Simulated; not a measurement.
# Ru2Sb4, r2SCAN: a self-consistent calculation at fixed positions

Program: an electronic-structure code (development build), plane waves with its own PAW datasets. The cell is strained, with displaced atoms. It was generated, and needn't be a real material.

## Input

Lengths are in Å, energies in eV and positions fractional. Keys for the starting density, mixing and convergence are left out.

```yaml
crystal:
  lattice:
    - [6.054705, 0.02943, -0.019833]
    - [0.033005, 6.830617, 0.01932]
    - [-0.010594, 0.009202, 3.253311]
  atoms:
    - { symbol: Ru, position: [0.940785, 0.003107, 0.029925] }
    - { symbol: Ru, position: [0.545728, 0.502538, 0.537987] }
    - { symbol: Sb, position: [0.162486, 0.376943, 0.04064] }
    - { symbol: Sb, position: [0.800059, 0.662058, 0.996984] }
    - { symbol: Sb, position: [0.637703, 0.131577, 0.454698] }
    - { symbol: Sb, position: [0.339086, 0.860165, 0.363777] }
kpoints:
  mp_grid: { grid: [3, 3, 6], shift: [0.0, 0.0, 0.5] }
magnetization:
  spin_polarized: false
scf:
  occupations: { method: fermi_dirac }
  lower_state_search: "off"
hamiltonian:
  pseudopotentials: { kind: paw }
  xc: r2scan
basis:
  ecutwfc: 500
```

## Result

- Free energy: -37777.2453 eV per cell, -6296.2075 eV per atom (its zero depends on the PAW datasets)
- Energy extrapolated to zero smearing: -37777.2162 eV per cell
- Valence electrons: 92
- k-points at the start of the run: 27
- Spin: not polarised

Electrons near each atom are the smooth valence density's integral over a sphere (radii in Å: Ru 1.40, Sb 1.40). The spheres may overlap, only waves up to 11 Å⁻¹ are summed, and the values aren't ionic charges.

| Atom | Electrons |
|---|---|
| Ru 1 | 15.22 |
| Ru 2 | 15.29 |
| Sb 3 | 13.02 |
| Sb 4 | 13.41 |
| Sb 5 | 13.37 |
| Sb 6 | 13.14 |

Long-wave Fourier components of the smooth valence density, as its integral over the cell times exp(-iG·r), in electrons:

| h k l | d, Å | Re | Im |
|---|---|---|---|
| 0 1 0 | 6.830 | 0.98 | 2.41 |
| 1 0 0 | 6.054 | -4.80 | 9.31 |
| 1 1 0 | 4.553 | 6.73 | 1.20 |
| 1 -1 0 | 4.509 | 11.1 | 2.82 |
| 0 2 0 | 3.415 | 14.8 | 0.11 |
| 0 0 1 | 3.253 | 3.40 | -11.5 |
| 2 0 0 | 3.027 | -1.33 | -2.16 |
| 1 2 0 | 2.987 | 29.1 | 6.42 |
| 1 -2 0 | 2.962 | -29.0 | -0.10 |
| 0 1 1 | 2.944 | 0.18 | -5.49 |
| 0 1 -1 | 2.931 | -2.85 | 11.4 |
| 1 0 -1 | 2.874 | 38.2 | 0.22 |
| 1 0 1 | 2.858 | 26.8 | 0.49 |
| 2 1 0 | 2.778 | -18.8 | 8.08 |

This state isn't known to be the ground state.
